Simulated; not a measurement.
# Cs2N2O6, PBE: a self-consistent calculation at fixed positions

Program: an electronic-structure code (development build), plane waves with its own PAW datasets. The cell is disordered. It was generated, and needn't be a real material.

## Input

Lengths are in Å, energies in eV and positions fractional. Keys for the starting density, mixing and convergence are left out.

```yaml
crystal:
  lattice:
    - [4.640218, -4.358095, 1.11534]
    - [1.796122, 5.607624, -0.742465]
    - [-0.309436, -0.824269, 4.658237]
  atoms:
    - { symbol: Cs, position: [0.87068, 0.499688, 0.230635] }
    - { symbol: Cs, position: [0.37538, 0.65617, 0.640912] }
    - { symbol: "N", position: [0.030479, 0.100221, 0.083364] }
    - { symbol: "N", position: [0.739867, 0.000548, 0.303382] }
    - { symbol: O, position: [0.459023, 0.141242, 0.468265] }
    - { symbol: O, position: [0.65773, 0.259954, 0.711431] }
    - { symbol: O, position: [0.40599, 0.081409, 0.112242] }
    - { symbol: O, position: [0.29546, 0.106165, 0.828666] }
    - { symbol: O, position: [0.155206, 0.068918, 0.350904] }
    - { symbol: O, position: [0.910462, 0.945444, 0.745919] }
kpoints:
  mp_grid: { grid: [3, 4, 4], shift: [0.0, 0.0, 0.5] }
magnetization:
  spin_polarized: false
scf:
  occupations: { method: fermi_dirac }
  lower_state_search: "off"
hamiltonian:
  pseudopotentials: { kind: paw }
  xc: pbe
basis:
  ecutwfc: 420
```

## Result

- Free energy: -15488.0656 eV per cell, -1548.8066 eV per atom (its zero depends on the PAW datasets)
- Energy extrapolated to zero smearing: -15487.9720 eV per cell
- Valence electrons: 64
- k-points at the start of the run: 24
- Spin: not polarised

Electrons near each atom are the smooth valence density's integral over a sphere (radii in Å: Cs 1.40, N 1.02, O 0.95). The spheres may overlap, only waves up to 11 Å⁻¹ are summed, and the values aren't ionic charges.

| Atom | Electrons |
|---|---|
| Cs 1 | 6.76 |
| Cs 2 | 6.73 |
| N 3 | 4.43 |
| N 4 | 4.25 |
| O 5 | 5.40 |
| O 6 | 5.34 |
| O 7 | 5.40 |
| O 8 | 5.35 |
| O 9 | 5.35 |
| O 10 | 5.32 |

Long-wave Fourier components of the smooth valence density, as the integral over the cell of the density times exp(-iG·r), in electrons:

| h k l | d, Å | Re | Im |
|---|---|---|---|
| 1 0 0 | 5.755 | -2.71 | -2.79 |
| 0 1 0 | 5.181 | 20.3 | -13.4 |
| 1 -1 0 | 4.955 | 1.32 | -11.7 |
| 0 0 1 | 4.478 | -3.72 | -0.65 |
| 1 -1 1 | 4.042 | 0.20 | 0.04 |
| 0 1 -1 | 3.857 | 3.96 | 0.21 |
| 1 0 1 | 3.764 | 6.27 | -6.47 |
| 1 0 -1 | 3.342 | 4.36 | 3.03 |
| 1 1 0 | 3.259 | -1.21 | -1.14 |
| 2 -1 0 | 3.092 | 6.04 | 0.77 |
| 0 1 1 | 3.057 | -0.04 | -2.74 |
| 2 -1 1 | 2.941 | -4.78 | 9.62 |
| 1 -1 -1 | 2.887 | 2.39 | -2.17 |
| 2 0 0 | 2.878 | -0.20 | 8.09 |

This state isn't known to be the ground state.
